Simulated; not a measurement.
# In2Ce2Ag4, PBE +U: a self-consistent calculation at fixed positions

Program: an electronic-structure code (development build), plane waves with its own PAW datasets. The cell is a known structure type with other elements put in, at an estimated volume. It was generated, and needn't be a real material.

## Input

Lengths are in Å, energies in eV and positions fractional. Keys for the starting density, mixing and convergence are left out.

```yaml
crystal:
  lattice:
    - [3.56483458, 7.12966916, 3.56483458]
    - [3.56483458, 0.0, 3.56483458]
    - [-3.56483458, 0.0, 3.56483458]
  atoms:
    - { symbol: In, position: [0.0, 0.0, 0.0] }
    - { symbol: In, position: [0.5, 0.0, 0.5] }
    - { symbol: Ce, position: [0.0, 0.5, 0.5], spin: 1.0 }
    - { symbol: Ce, position: [0.5, 0.5, 0.0], spin: -1.0 }
    - { symbol: Ag, position: [0.25, 0.25, 0.0] }
    - { symbol: Ag, position: [0.75, 0.25, 0.5] }
    - { symbol: Ag, position: [0.25, 0.75, 0.5] }
    - { symbol: Ag, position: [0.75, 0.75, 0.0] }
kpoints:
  mp_grid: { grid: [3, 5, 4], shift: [0.5, 0.0, 0.5] }
magnetization:
  spin_polarized: true
scf:
  occupations: { method: cold, width: 0.0779 }
hamiltonian:
  pseudopotentials: { kind: paw }
  xc: pbe
  hubbard:
    projectors: all-electron-ortho-atomic
    sites: [{ species: Ce, l: f, u_eff: 4.78 }]
basis:
  ecutwfc: 420
```

## Result

- Free energy: -54710.5147 eV per cell, -6838.8143 eV per atom (its zero depends on the PAW datasets)
- Energy extrapolated to zero smearing: -54710.5141 eV per cell
- Valence electrons: 126
- k-points at the start of the run: 16
- Spin: collinear
- Total spin moment of the cell: about 0.0 μB

Electrons near each atom are the smooth valence density's integral over a sphere (radii in Å: In 1.40, Ce 1.40, Ag 1.40). The spheres may overlap, only waves up to 11 Å⁻¹ are summed, and the values aren't ionic charges. The spin moments are the program's own, from other spheres that don't overlap.

| Atom | Electrons | Spin moment, μB |
|---|---|---|
| In 1 | 11.44 | -0.01 |
| In 2 | 11.44 | 0.01 |
| Ce 3 | 9.33 | 0.99 |
| Ce 4 | 9.33 | -0.99 |
| Ag 5 | 18.11 | 0.00 |
| Ag 6 | 18.11 | 0.00 |
| Ag 7 | 18.11 | 0.00 |
| Ag 8 | 18.11 | 0.00 |

Long-wave Fourier components of the smooth valence density, as its integral over the cell times exp(-iG·r), in electrons:

| h k l | d, Å | Re | Im |
|---|---|---|---|
| 0 1 0 | 4.116 | 5.16 | 0.00 |
| 1 0 1 | 4.116 | 5.16 | 0.00 |
| 1 0 -1 | 4.116 | 5.16 | 0.00 |
| 2 1 0 | 4.116 | 5.16 | 0.00 |
| 1 1 1 | 3.565 | -27.4 | 0.00 |
| 1 1 -1 | 3.565 | -27.4 | 0.00 |
| 2 0 0 | 3.565 | -27.4 | 0.00 |
| 0 0 2 | 2.521 | 62.6 | 0.00 |
| 1 -1 1 | 2.521 | 62.6 | 0.00 |
| 1 -1 -1 | 2.521 | 62.6 | 0.00 |
| 2 2 0 | 2.521 | 62.6 | 0.00 |
| 3 1 1 | 2.521 | 62.6 | 0.00 |
| 3 1 -1 | 2.521 | 62.6 | 0.00 |
| 0 1 2 | 2.150 | 6.31 | 0.00 |

This state isn't known to be the ground state. An open f shell has many self-consistent states, and a run often ends in a higher one.
